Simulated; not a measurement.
# I2Si6O8H2Rh4, a composed functional: a self-consistent calculation at fixed positions

Program: an electronic-structure code (development build), plane waves with its own PAW datasets. The cell is a stack of two films. It was generated, and needn't be a real material.

## Input

Lengths are in Å, energies in eV and positions fractional. Keys for the starting density, mixing and convergence are left out.

```yaml
crystal:
  lattice:
    - [4.61007, -0.002385, -0.033107]
    - [2.245437, -5.294297, 0.017696]
    - [-0.085112, -0.075961, 11.884862]
  atoms:
    - { symbol: I, position: [0.398274, 0.654616, 0.500095] }
    - { symbol: I, position: [0.792578, 0.867066, 0.216087] }
    - { symbol: Si, position: [0.080484, 0.261631, 0.070115] }
    - { symbol: Si, position: [0.096918, 0.24991, 0.36195] }
    - { symbol: O, position: [0.746223, 0.363277, 0.501455] }
    - { symbol: O, position: [0.848551, 0.146754, 0.212615] }
    - { symbol: O, position: [0.20181, 0.571019, 0.372548] }
    - { symbol: O, position: [0.51849, 0.938139, 0.093357] }
    - { symbol: O, position: [0.677255, 0.565444, 0.375299] }
    - { symbol: O, position: [0.963465, 0.944814, 0.086927] }
    - { symbol: O, position: [0.163635, 0.429222, 0.212147] }
    - { symbol: O, position: [0.337824, 0.076178, 0.499571] }
    - { symbol: H, position: [0.197024, 0.590404, 0.21069] }
    - { symbol: H, position: [0.516824, 0.925749, 0.493729] }
    - { symbol: Rh, position: [0.464162, 0.942516, 0.726248] }
    - { symbol: Rh, position: [0.551095, 0.258272, 0.901621] }
    - { symbol: Rh, position: [0.066898, 0.756654, 0.828515] }
    - { symbol: Rh, position: [0.968372, 0.44843, 0.655187] }
    - { symbol: Si, position: [0.461707, 0.448957, 0.728101] }
    - { symbol: Si, position: [0.554101, 0.749671, 0.904492] }
    - { symbol: Si, position: [0.078298, 0.242716, 0.828714] }
    - { symbol: Si, position: [0.964302, 0.94736, 0.6484] }
kpoints:
  mp_grid: { grid: [4, 4, 2], shift: [0.0, 0.5, 0.5] }
magnetization:
  spin_polarized: false
scf:
  occupations: { method: fermi_dirac }
  lower_state_search: "off"
hamiltonian:
  pseudopotentials: { kind: paw }
  xc: { exchange: { rpbe: 0.65, pbe: 0.35 }, correlation: pbesol }
basis:
  ecutwfc: 420
```

## Result

- Free energy: -49128.4597 eV per cell, -2233.1118 eV per atom (its zero depends on the PAW datasets)
- Energy extrapolated to zero smearing: -49128.3011 eV per cell
- Valence electrons: 176
- k-points at the start of the run: 16
- Spin: not polarised

Electrons near each atom are the smooth valence density's integral over a sphere (radii in Å: I 1.40, Si 1.40, O 0.95, H 0.66, Rh 1.40). The spheres may overlap, only waves up to 11 Å⁻¹ are summed, and the values aren't ionic charges.

| Atom | Electrons |
|---|---|
| I 1 | 16.01 |
| I 2 | 16.27 |
| Si 3 | 3.04 |
| Si 4 | 3.23 |
| O 5 | 5.78 |
| O 6 | 5.86 |
| O 7 | 5.71 |
| O 8 | 5.72 |
| O 9 | 5.73 |
| O 10 | 5.74 |
| O 11 | 5.82 |
| O 12 | 5.86 |
| H 13 | 1.03 |
| H 14 | 1.21 |
| Rh 15 | 16.59 |
| Rh 16 | 16.37 |
| Rh 17 | 16.55 |
| Rh 18 | 16.42 |
| Si 19 | 3.83 |
| Si 20 | 3.34 |
| Si 21 | 3.79 |
| Si 22 | 3.45 |

Long-wave Fourier components of the smooth valence density, as its integral over the cell times exp(-iG·r), in electrons:

| h k l | d, Å | Re | Im |
|---|---|---|---|
| 0 0 1 | 11.883 | -8.33 | 18.6 |
| 0 0 2 | 5.942 | -18.9 | 0.14 |
| 0 1 0 | 5.293 | 0.97 | 13.1 |
| 0 1 1 | 4.858 | 27.9 | -10.4 |
| 0 1 -1 | 4.812 | 24.5 | -3.93 |
| 1 0 0 | 4.243 | -2.55 | 1.92 |
| 1 1 0 | 4.210 | -6.63 | 10.9 |
| 1 0 -1 | 4.019 | -8.52 | 18.1 |
| 1 1 -1 | 3.978 | -8.71 | 34.8 |
| 0 1 2 | 3.978 | -13.1 | -23.7 |
| 1 0 1 | 3.973 | 18.9 | 1.61 |
| 0 0 3 | 3.961 | -27.0 | 1.10 |
| 1 1 1 | 3.958 | 8.00 | 26.9 |
| 0 1 -2 | 3.927 | -12.4 | 3.29 |

This state isn't known to be the ground state.
